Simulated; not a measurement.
# Bi6Tl2Pb2, PBE: a self-consistent calculation at fixed positions

Program: an electronic-structure code (development build), plane waves with its own PAW datasets. The cell is a known structure type with other elements put in, then strained and with its atoms displaced. It was generated, and needn't be a real material.

## Input

Lengths are in Å, energies in eV and positions fractional. Keys for the starting density, mixing and convergence are left out.

```yaml
crystal:
  lattice:
    - [4.357212, 0.088739, -0.063459]
    - [2.035807, -7.046485, 0.023121]
    - [0.162687, 0.087384, -10.976314]
  atoms:
    - { symbol: Bi, position: [0.956271, 0.148754, 0.760686] }
    - { symbol: Bi, position: [0.080007, 0.866375, 0.24992] }
    - { symbol: Tl, position: [0.279394, 0.487751, 0.751966] }
    - { symbol: Tl, position: [0.743624, 0.495397, 0.281186] }
    - { symbol: Bi, position: [0.602542, 0.71163, 0.95815] }
    - { symbol: Bi, position: [0.337653, 0.291302, 0.445617] }
    - { symbol: Bi, position: [0.329099, 0.296957, 0.056411] }
    - { symbol: Bi, position: [0.633647, 0.711047, 0.553867] }
    - { symbol: Pb, position: [0.987397, 0.016714, 0.003644] }
    - { symbol: Pb, position: [0.972893, 0.999992, 0.486914] }
kpoints:
  mp_grid: { grid: [4, 3, 2], shift: [0.5, 0.5, 0.0] }
magnetization:
  spin_polarized: false
scf:
  occupations: { method: fermi_dirac }
  lower_state_search: "off"
hamiltonian:
  pseudopotentials: { kind: paw }
  xc: pbe
basis:
  ecutwfc: 420
```

## Result

- Free energy: -121076.5934 eV per cell, -12107.6593 eV per atom (its zero depends on the PAW datasets)
- Energy extrapolated to zero smearing: -121076.4671 eV per cell
- Valence electrons: 144
- k-points at the start of the run: 12
- Spin: not polarised

Electrons near each atom are the smooth valence density's integral over a sphere (radii in Å: Bi 1.40, Tl 1.40, Pb 1.40). The spheres may overlap, only waves up to 11 Å⁻¹ are summed, and the values aren't ionic charges.

| Atom | Electrons |
|---|---|
| Bi 1 | 12.79 |
| Bi 2 | 12.83 |
| Tl 3 | 11.24 |
| Tl 4 | 11.24 |
| Bi 5 | 12.72 |
| Bi 6 | 12.78 |
| Bi 7 | 12.75 |
| Bi 8 | 12.75 |
| Pb 9 | 12.19 |
| Pb 10 | 12.17 |

Long-wave Fourier components of the smooth valence density, as its integral over the cell times exp(-iG·r), in electrons:

| h k l | d, Å | Re | Im |
|---|---|---|---|
| 0 0 1 | 10.972 | -0.99 | -2.45 |
| 0 1 0 | 7.086 | 4.72 | -3.03 |
| 0 1 -1 | 5.993 | -2.42 | 0.39 |
| 0 1 1 | 5.913 | 6.45 | -3.15 |
| 0 0 2 | 5.486 | 16.4 | 5.44 |
| 0 1 -2 | 4.369 | 13.4 | 2.90 |
| 0 1 2 | 4.307 | 18.0 | 0.62 |
| 1 0 0 | 4.209 | 10.9 | -3.66 |
| 1 1 0 | 4.115 | 14.6 | -4.75 |
| 1 0 1 | 3.973 | -0.24 | -6.25 |
| 1 0 -1 | 3.888 | -0.01 | -1.61 |
| 1 1 1 | 3.883 | 4.28 | -1.95 |
| 1 1 -1 | 3.824 | -0.28 | -1.30 |
| 0 0 3 | 3.657 | 3.97 | -5.63 |

This state isn't known to be the ground state.
